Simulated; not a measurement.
# Ni2Cr4S8, PBE: a self-consistent calculation at fixed positions

Program: an electronic-structure code (development build), plane waves with its own PAW datasets. The cell is strained, with displaced atoms. It was generated, and needn't be a real material. It carries a charge of -2 e.

## Input

Lengths are in Å, energies in eV and positions fractional. Keys for the starting density, mixing and convergence are left out.

```yaml
crystal:
  lattice:
    - [-0.044377, 6.793801, -0.025717]
    - [6.017364, -0.038538, 0.011077]
    - [-2.926762, 1.737995, -5.644388]
  atoms:
    - { symbol: Ni, position: [0.235587, 0.548914, 0.034412], spin: 2.0 }
    - { symbol: Ni, position: [0.719147, 0.488153, 0.001327], spin: -2.0 }
    - { symbol: Cr, position: [0.105777, 0.78803, 0.534437], spin: 3.0 }
    - { symbol: Cr, position: [0.608842, 0.725102, 0.514118], spin: -3.0 }
    - { symbol: Cr, position: [0.353115, 0.224064, 0.524244], spin: 3.0 }
    - { symbol: Cr, position: [0.87656, 0.214039, 0.440373], spin: -3.0 }
    - { symbol: S, position: [0.452013, 0.505902, 0.232034] }
    - { symbol: S, position: [0.930343, 0.464803, 0.274638] }
    - { symbol: S, position: [0.075786, 0.527718, 0.732513] }
    - { symbol: S, position: [0.552707, 0.50752, 0.702607] }
    - { symbol: S, position: [0.177439, 0.94777, 0.252947] }
    - { symbol: S, position: [0.685304, 0.973568, 0.300757] }
    - { symbol: S, position: [0.295864, 0.035826, 0.799943] }
    - { symbol: S, position: [0.786423, 0.056705, 0.774887] }
kpoints:
  mp_grid: { grid: [3, 4, 3], shift: [0.0, 0.0, 0.5] }
magnetization:
  spin_polarized: true
scf:
  occupations: { method: gaussian, width: 0.0162 }
hamiltonian:
  pseudopotentials: { kind: paw }
  xc: pbe
total_charge: -2
basis:
  ecutwfc: 420
```

## Result

- Free energy: -32391.9251 eV per cell, -2313.7089 eV per atom (its zero depends on the PAW datasets)
- Energy extrapolated to zero smearing: -32391.9245 eV per cell
- Valence electrons: 142
- k-points at the start of the run: 19
- Spin: collinear
- Total spin moment of the cell: about -4.0 μB

Electrons near each atom are the smooth valence density's integral over a sphere (radii in Å: Ni 1.38, Cr 1.40, S 1.32). The spheres may overlap, only waves up to 11 Å⁻¹ are summed, and the values aren't ionic charges. The spin moments are the program's own, from other spheres that don't overlap.

| Atom | Electrons | Spin moment, μB |
|---|---|---|
| Ni 1 | 17.87 | 0.50 |
| Ni 2 | 17.92 | 0.50 |
| Cr 3 | 13.47 | 2.40 |
| Cr 4 | 13.80 | -2.23 |
| Cr 5 | 13.58 | -2.49 |
| Cr 6 | 14.02 | -1.99 |
| S 7 | 5.79 | 0.04 |
| S 8 | 5.60 | 0.04 |
| S 9 | 5.51 | 0.03 |
| S 10 | 5.69 | 0.06 |
| S 11 | 5.67 | 0.02 |
| S 12 | 5.73 | 0.04 |
| S 13 | 5.37 | 0.04 |
| S 14 | 5.43 | 0.06 |

Long-wave Fourier components of the smooth valence density, as the integral over the cell of the density times exp(-iG·r), in electrons:

| h k l | d, Å | Re | Im |
|---|---|---|---|
| 1 0 0 | 6.491 | -0.77 | -1.12 |
| 0 0 1 | 5.633 | -16.6 | -2.76 |
| 0 1 0 | 5.340 | -26.5 | 3.45 |
| 0 1 -1 | 5.275 | -32.0 | -1.05 |
| 1 0 1 | 5.057 | 0.51 | -4.72 |
| 1 -1 1 | 4.439 | -0.40 | 2.94 |
| 1 1 0 | 4.403 | 12.5 | -3.49 |
| 1 -1 0 | 3.892 | 0.15 | -1.86 |
| 1 1 -1 | 3.818 | 8.01 | 7.14 |
| 1 0 -1 | 3.742 | -4.73 | 2.49 |
| 2 0 1 | 3.259 | -24.5 | -3.61 |
| 2 0 0 | 3.245 | -25.6 | -9.68 |
| 0 1 1 | 3.207 | -31.9 | 4.92 |
| 1 1 1 | 3.201 | 3.51 | -2.25 |

This state isn't known to be the ground state.
